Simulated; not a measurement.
# Li2C2O6, r2SCAN: a self-consistent calculation at fixed positions

Program: an electronic-structure code (development build), plane waves with its own PAW datasets. The cell is a known structure type with other elements put in, then strained and with its atoms displaced. It was generated, and needn't be a real material.

## Input

Lengths are in Å, energies in eV and positions fractional. Keys for the starting density, mixing and convergence are left out.

```yaml
crystal:
  lattice:
    - [4.458612, 0.087695, -0.03733]
    - [-2.15336, 3.992056, 0.042142]
    - [-2.244173, 1.330634, 4.884329]
  atoms:
    - { symbol: Li, position: [0.983893, 0.017073, 0.992614] }
    - { symbol: Li, position: [0.488419, 0.5093, 0.489076] }
    - { symbol: C, position: [0.23239, 0.766376, 0.727238] }
    - { symbol: C, position: [0.7535, 0.227586, 0.245089] }
    - { symbol: O, position: [0.53778, 0.726853, 0.756537] }
    - { symbol: O, position: [0.255839, 0.041326, 0.739875] }
    - { symbol: O, position: [0.979994, 0.488443, 0.754945] }
    - { symbol: O, position: [0.464847, 0.243789, 0.244636] }
    - { symbol: O, position: [0.745563, 0.951037, 0.267464] }
    - { symbol: O, position: [0.038372, 0.535668, 0.241235] }
kpoints:
  mp_grid: { grid: [5, 5, 4], shift: [0.0, 0.0, 0.0] }
magnetization:
  spin_polarized: false
scf:
  occupations: { method: tetrahedron }
  lower_state_search: "off"
hamiltonian:
  pseudopotentials: { kind: paw }
  xc: r2scan
basis:
  ecutwfc: 500
```

## Result

- Free energy: -4322.2925 eV per cell, -432.2293 eV per atom (its zero depends on the PAW datasets)
- Valence electrons: 50
- k-points at the start of the run: 51
- Spin: not polarised

Electrons near each atom are the smooth valence density's integral over a sphere (radii in Å: Li 1.40, C 1.06, O 0.95). The spheres may overlap, only waves up to 11 Å⁻¹ are summed, and the values aren't ionic charges.

| Atom | Electrons |
|---|---|
| Li 1 | 3.36 |
| Li 2 | 3.70 |
| C 3 | 5.97 |
| C 4 | 5.86 |
| O 5 | 5.73 |
| O 6 | 5.98 |
| O 7 | 5.95 |
| O 8 | 5.82 |
| O 9 | 6.07 |
| O 10 | 5.74 |

Long-wave Fourier components of the smooth valence density, as its integral over the cell times exp(-iG·r), in electrons:

| h k l | d, Å | Re | Im |
|---|---|---|---|
| 0 0 1 | 4.857 | -0.40 | -0.05 |
| 0 1 0 | 3.875 | -0.23 | 0.87 |
| 1 0 0 | 3.818 | 0.08 | -0.43 |
| 1 -1 -1 | 3.730 | -1.69 | -0.66 |
| 0 1 1 | 3.547 | -7.28 | -1.50 |
| 1 0 -1 | 3.496 | -6.15 | -0.04 |
| 1 -1 0 | 3.367 | -4.91 | 0.07 |
| 0 1 -1 | 2.687 | 10.5 | 0.13 |
| 1 0 1 | 2.671 | 11.8 | 0.83 |
| 1 -1 -2 | 2.670 | 12.7 | -0.19 |
| 0 0 2 | 2.429 | -22.0 | 0.08 |
| 0 1 2 | 2.376 | -0.27 | -0.37 |
| 1 0 -2 | 2.359 | 1.76 | 0.70 |
| 1 1 0 | 2.343 | -4.30 | 0.98 |

This state isn't known to be the ground state.
